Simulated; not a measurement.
# Sn4Sc2, PBE: a self-consistent calculation at fixed positions

Program: an electronic-structure code (development build), plane waves with its own PAW datasets. The cell is a known structure type with other elements put in, then strained and with its atoms displaced. It was generated, and needn't be a real material.

## Input

Lengths are in Å, energies in eV and positions fractional. Keys for the starting density, mixing and convergence are left out.

```yaml
crystal:
  lattice:
    - [0.160376, 4.507303, 0.004147]
    - [7.075651, -1.993206, 0.008682]
    - [-0.006856, -0.004293, -4.701782]
  atoms:
    - { symbol: Sn, position: [0.190314, 0.401459, 0.481138] }
    - { symbol: Sn, position: [0.781496, 0.59171, 0.486107] }
    - { symbol: Sc, position: [0.333418, 0.709879, 0.004972] }
    - { symbol: Sc, position: [0.633223, 0.289654, 0.991598] }
    - { symbol: Sn, position: [0.503003, 0.020791, 0.516508] }
    - { symbol: Sn, position: [0.992838, 0.019671, 0.967392] }
kpoints:
  mp_grid: { grid: [4, 3, 4], shift: [0.5, 0.5, 0.0] }
magnetization:
  spin_polarized: false
scf:
  occupations: { method: fermi_dirac }
  lower_state_search: "off"
hamiltonian:
  pseudopotentials: { kind: paw }
  xc: pbe
basis:
  ecutwfc: 420
```

## Result

- Free energy: -28369.5518 eV per cell, -4728.2586 eV per atom (its zero depends on the PAW datasets)
- Energy extrapolated to zero smearing: -28369.4832 eV per cell
- Valence electrons: 78
- k-points at the start of the run: 24
- Spin: not polarised

Electrons near each atom are the smooth valence density's integral over a sphere (radii in Å: Sn 1.40, Sc 1.40). The spheres may overlap, only waves up to 11 Å⁻¹ are summed, and the values aren't ionic charges.

| Atom | Electrons |
|---|---|
| Sn 1 | 12.41 |
| Sn 2 | 12.40 |
| Sc 3 | 9.38 |
| Sc 4 | 9.50 |
| Sn 5 | 12.24 |
| Sn 6 | 12.28 |

Long-wave Fourier components of the smooth valence density, as the integral over the cell of the density times exp(-iG·r), in electrons:

| h k l | d, Å | Re | Im |
|---|---|---|---|
| 0 1 0 | 7.142 | -0.64 | -3.63 |
| 0 0 1 | 4.702 | -5.00 | 1.28 |
| 1 0 0 | 4.382 | -3.56 | 0.23 |
| 1 -1 0 | 4.205 | -3.85 | -0.08 |
| 0 1 -1 | 3.932 | 11.6 | -4.29 |
| 0 1 1 | 3.922 | 13.2 | 5.03 |
| 0 2 0 | 3.571 | 12.2 | -4.43 |
| 1 1 0 | 3.394 | -1.00 | 0.51 |
| 1 0 -1 | 3.210 | 5.22 | -1.23 |
| 1 0 1 | 3.202 | 3.70 | -0.83 |
| 1 -2 0 | 3.159 | -1.95 | 0.93 |
| 1 -1 -1 | 3.135 | 2.64 | 0.89 |
| 1 -1 1 | 3.133 | 3.72 | 1.40 |
| 0 2 -1 | 2.848 | -16.9 | -1.73 |

This state isn't known to be the ground state.
